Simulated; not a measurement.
# B2Fe2O6Co2Sb2S2, r2SCAN: a self-consistent calculation at fixed positions

Program: an electronic-structure code (development build), plane waves with its own PAW datasets. The cell is a stack of two films. It was generated, and needn't be a real material.

## Input

Lengths are in Å, energies in eV and positions fractional. Keys for the starting density, mixing and convergence are left out.

```yaml
crystal:
  lattice:
    - [4.11976, -0.017374, 0.002996]
    - [0.023996, -5.788062, 0.022786]
    - [0.006515, -0.035875, 8.876899]
  atoms:
    - { symbol: B, position: [0.51569, 0.089602, 0.064576] }
    - { symbol: B, position: [0.016468, 0.592668, 0.076352] }
    - { symbol: Fe, position: [0.998595, 0.163742, 0.275159] }
    - { symbol: Fe, position: [0.508168, 0.671184, 0.27321] }
    - { symbol: O, position: [0.803248, 0.101407, 0.05636] }
    - { symbol: O, position: [0.36246, 0.992766, 0.17967] }
    - { symbol: O, position: [0.867234, 0.854903, 0.345959] }
    - { symbol: O, position: [0.727876, 0.6028, 0.07192] }
    - { symbol: O, position: [0.652068, 0.3444, 0.364427] }
    - { symbol: O, position: [0.15375, 0.48569, 0.185017] }
    - { symbol: Co, position: [0.588659, 0.018601, 0.542189] }
    - { symbol: Co, position: [0.063089, 0.524138, 0.774344] }
    - { symbol: Sb, position: [0.597725, 0.402394, 0.928215] }
    - { symbol: Sb, position: [0.050868, 0.895814, 0.879208] }
    - { symbol: S, position: [0.584725, 0.651159, 0.633646] }
    - { symbol: S, position: [0.075529, 0.171906, 0.680096] }
kpoints:
  mp_grid: { grid: [5, 3, 2], shift: [0.5, 0.5, 0.0] }
magnetization:
  spin_polarized: false
scf:
  occupations: { method: methfessel_paxton, width: 0.0623 }
  lower_state_search: "off"
hamiltonian:
  pseudopotentials: { kind: paw }
  xc: r2scan
basis:
  ecutwfc: 500
```

## Result

- Free energy: -37756.4658 eV per cell, -2359.7791 eV per atom (its zero depends on the PAW datasets)
- Energy extrapolated to zero smearing: -37756.4644 eV per cell
- Valence electrons: 150
- k-points at the start of the run: 16
- Spin: not polarised

Electrons near each atom are the smooth valence density's integral over a sphere (radii in Å: B 1.15, Fe 1.40, O 0.95, Co 1.39, Sb 1.40, S 1.32). The spheres may overlap, only waves up to 11 Å⁻¹ are summed, and the values aren't ionic charges.

| Atom | Electrons |
|---|---|
| B 1 | 5.69 |
| B 2 | 5.85 |
| Fe 3 | 15.81 |
| Fe 4 | 15.72 |
| O 5 | 6.12 |
| O 6 | 5.93 |
| O 7 | 5.56 |
| O 8 | 6.26 |
| O 9 | 5.51 |
| O 10 | 5.98 |
| Co 11 | 16.20 |
| Co 12 | 17.08 |
| Sb 13 | 13.71 |
| Sb 14 | 13.25 |
| S 15 | 5.22 |
| S 16 | 5.43 |

Long-wave Fourier components of the smooth valence density, as its integral over the cell times exp(-iG·r), in electrons:

| h k l | d, Å | Re | Im |
|---|---|---|---|
| 0 0 1 | 8.877 | 11.7 | -11.8 |
| 0 1 0 | 5.788 | 0.05 | 0.63 |
| 0 1 1 | 4.866 | -19.5 | -8.30 |
| 0 1 -1 | 4.831 | -14.8 | 9.81 |
| 0 0 2 | 4.438 | -22.4 | 9.91 |
| 1 0 0 | 4.120 | 3.78 | 15.5 |
| 1 0 1 | 3.739 | 20.5 | 7.57 |
| 1 0 -1 | 3.735 | 7.23 | -17.6 |
| 0 1 2 | 3.536 | 17.1 | -14.6 |
| 0 1 -2 | 3.509 | 20.3 | 1.63 |
| 1 1 0 | 3.370 | 5.90 | -3.71 |
| 1 -1 0 | 3.343 | -1.92 | 10.9 |
| 1 1 1 | 3.156 | -7.50 | -12.2 |
| 1 1 -1 | 3.144 | 37.9 | 10.5 |

This state isn't known to be the ground state.
